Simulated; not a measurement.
# Na15Cl16, r2SCAN: a self-consistent calculation at fixed positions

Program: an electronic-structure code (development build), plane waves with its own PAW datasets. The cell is a crystal's, with a point defect. It was generated, and needn't be a real material.

## Input

Lengths are in Å, energies in eV and positions fractional. Keys for the starting density, mixing and convergence are left out.

```yaml
crystal:
  lattice:
    - [-5.69053058, 5.69053058, 5.69053058]
    - [5.69053058, -5.69053058, 5.69053058]
    - [5.69053058, 5.69053058, -5.69053058]
  atoms:
    - { symbol: Na, position: [0.0, 0.25, 0.75] }
    - { symbol: Na, position: [0.0, 0.5, 0.5] }
    - { symbol: Na, position: [0.0, 0.75, 0.25] }
    - { symbol: Na, position: [0.25, 0.0, 0.75] }
    - { symbol: Na, position: [0.25, 0.25, 0.5] }
    - { symbol: Na, position: [0.25, 0.5, 0.25] }
    - { symbol: Na, position: [0.25, 0.75, 0.0] }
    - { symbol: Na, position: [0.5, 0.0, 0.5] }
    - { symbol: Na, position: [0.5, 0.25, 0.25] }
    - { symbol: Na, position: [0.5, 0.5, 0.0] }
    - { symbol: Na, position: [0.5, 0.75, 0.75] }
    - { symbol: Na, position: [0.75, 0.0, 0.25] }
    - { symbol: Na, position: [0.75, 0.25, 0.0] }
    - { symbol: Na, position: [0.75, 0.5, 0.75] }
    - { symbol: Na, position: [0.75, 0.75, 0.5] }
    - { symbol: Cl, position: [0.5, 0.5, 0.5] }
    - { symbol: Cl, position: [0.5, 0.75, 0.25] }
    - { symbol: Cl, position: [0.5, 0.0, 0.0] }
    - { symbol: Cl, position: [0.5, 0.25, 0.75] }
    - { symbol: Cl, position: [0.75, 0.5, 0.25] }
    - { symbol: Cl, position: [0.75, 0.75, 0.0], spin: 0.1667 }
    - { symbol: Cl, position: [0.75, 0.0, 0.75], spin: 0.1667 }
    - { symbol: Cl, position: [0.75, 0.25, 0.5] }
    - { symbol: Cl, position: [0.0, 0.5, 0.0] }
    - { symbol: Cl, position: [0.0, 0.75, 0.75], spin: 0.1667 }
    - { symbol: Cl, position: [0.0, 0.0, 0.5] }
    - { symbol: Cl, position: [0.0, 0.25, 0.25], spin: 0.1667 }
    - { symbol: Cl, position: [0.25, 0.5, 0.75] }
    - { symbol: Cl, position: [0.25, 0.75, 0.5] }
    - { symbol: Cl, position: [0.25, 0.0, 0.25], spin: 0.1667 }
    - { symbol: Cl, position: [0.25, 0.25, 0.0], spin: 0.1667 }
kpoints:
  mp_grid: { grid: [3, 3, 3], shift: [0.0, 0.0, 0.0] }
magnetization:
  spin_polarized: true
scf:
  occupations: { method: fermi_dirac }
hamiltonian:
  pseudopotentials: { kind: paw }
  xc: r2scan
basis:
  ecutwfc: 500
```

## Result

- Free energy: -39727.1004 eV per cell, -1281.5194 eV per atom (its zero depends on the PAW datasets)
- Energy extrapolated to zero smearing: -39726.9106 eV per cell
- Valence electrons: 247
- k-points at the start of the run: 4
- Spin: collinear, with every site's spin moment under 0.01 μB

Electrons near each atom are the smooth valence density's integral over a sphere (radii in Å: Na 1.40, Cl 1.28). The spheres may overlap, only waves up to 11 Å⁻¹ are summed, and the values aren't ionic charges.

| Atom | Electrons |
|---|---|
| Na 1 | 8.22 |
| Na 2 | 8.23 |
| Na 3 | 8.22 |
| Na 4 | 8.22 |
| Na 5 | 8.22 |
| Na 6 | 8.22 |
| Na 7 | 8.22 |
| Na 8 | 8.23 |
| Na 9 | 8.22 |
| Na 10 | 8.23 |
| Na 11 | 8.22 |
| Na 12 | 8.22 |
| Na 13 | 8.22 |
| Na 14 | 8.22 |
| Na 15 | 8.22 |
| Cl 16 | 6.24 |
| Cl 17 | 6.24 |
| Cl 18 | 6.24 |
| Cl 19 | 6.24 |
| Cl 20 | 6.24 |
| Cl 21 | 6.19 |
| Cl 22 | 6.19 |
| Cl 23 | 6.24 |
| Cl 24 | 6.24 |
| Cl 25 | 6.19 |
| Cl 26 | 6.24 |
| Cl 27 | 6.19 |
| Cl 28 | 6.24 |
| Cl 29 | 6.24 |
| Cl 30 | 6.19 |
| Cl 31 | 6.19 |

Long-wave Fourier components of the smooth valence density, as its integral over the cell times exp(-iG·r), in electrons:

| h k l | d, Å | Re | Im |
|---|---|---|---|
| 0 0 1 | 8.048 | -8.32 | 0.00 |
| 0 1 0 | 8.048 | -8.32 | 0.00 |
| 0 1 -1 | 8.048 | -8.32 | 0.00 |
| 1 0 0 | 8.048 | -8.32 | 0.00 |
| 1 0 -1 | 8.048 | -8.32 | 0.00 |
| 1 -1 0 | 8.048 | -8.32 | 0.00 |
| 1 1 -1 | 5.691 | -7.89 | 0.00 |
| 1 -1 1 | 5.691 | -7.89 | 0.00 |
| 1 -1 -1 | 5.691 | -7.89 | 0.00 |
| 0 2 -1 | 4.646 | -7.58 | 0.00 |
| 1 1 0 | 4.646 | -7.58 | 0.00 |
| 1 1 -2 | 4.646 | -7.58 | 0.00 |
| 2 0 -1 | 4.646 | -7.58 | 0.00 |
| 0 1 1 | 4.646 | -7.58 | 0.00 |

This state isn't known to be the ground state.
